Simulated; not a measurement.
# Pd2SnZn, r2SCAN: a self-consistent calculation at fixed positions

Program: an electronic-structure code (development build), plane waves with its own PAW datasets. The cell is a known structure type with other elements put in, then strained and with its atoms displaced. It was generated, and needn't be a real material.

## Input

Lengths are in Å, energies in eV and positions fractional. Keys for the starting density, mixing and convergence are left out.

```yaml
crystal:
  lattice:
    - [0.002371, 3.172498, 3.21987]
    - [3.270479, -0.080246, 3.302487]
    - [3.14854, 3.133176, 0.041693]
  atoms:
    - { symbol: Pd, position: [0.555312, 0.458454, 0.449738] }
    - { symbol: Sn, position: [0.883906, 0.706878, 0.73867] }
    - { symbol: Zn, position: [0.271419, 0.236741, 0.260531] }
    - { symbol: Pd, position: [0.987141, 0.018401, 0.987945] }
kpoints:
  mp_grid: { grid: [5, 5, 5], shift: [0.5, 0.0, 0.0] }
magnetization:
  spin_polarized: false
scf:
  occupations: { method: fermi_dirac }
  lower_state_search: "off"
hamiltonian:
  pseudopotentials: { kind: paw }
  xc: r2scan
basis:
  ecutwfc: 500
```

## Result

- Free energy: -23337.0543 eV per cell, -5834.2636 eV per atom (its zero depends on the PAW datasets)
- Energy extrapolated to zero smearing: -23337.0274 eV per cell
- Valence electrons: 62
- k-points at the start of the run: 63
- Spin: not polarised

Electrons near each atom are the smooth valence density's integral over a sphere (radii in Å: Pd 1.40, Sn 1.40, Zn 1.40). The spheres may overlap, only waves up to 11 Å⁻¹ are summed, and the values aren't ionic charges.

| Atom | Electrons |
|---|---|
| Pd 1 | 17.46 |
| Sn 2 | 12.45 |
| Zn 3 | 11.27 |
| Pd 4 | 17.45 |

Long-wave Fourier components of the smooth valence density, as its integral over the cell times exp(-iG·r), in electrons:

| h k l | d, Å | Re | Im |
|---|---|---|---|
| 0 1 0 | 3.820 | -1.44 | -5.17 |
| 1 1 1 | 3.695 | -3.11 | -1.60 |
| 1 0 0 | 3.693 | 6.59 | 2.77 |
| 0 0 1 | 3.632 | -0.66 | -2.99 |
| 1 1 0 | 3.238 | 8.66 | 3.66 |
| 0 1 1 | 3.205 | 5.75 | 3.20 |
| 1 0 1 | 3.191 | 9.67 | 9.31 |
| 1 2 1 | 2.323 | 30.3 | 1.93 |
| 1 -1 0 | 2.304 | 25.9 | -10.5 |
| 0 1 -1 | 2.286 | 30.6 | 0.09 |
| 2 1 1 | 2.260 | 25.5 | -7.61 |
| 1 0 -1 | 2.236 | 26.0 | -10.5 |
| 1 1 2 | 2.221 | 28.0 | 1.71 |
| 1 2 0 | 1.982 | -1.71 | -0.89 |

This state isn't known to be the ground state.
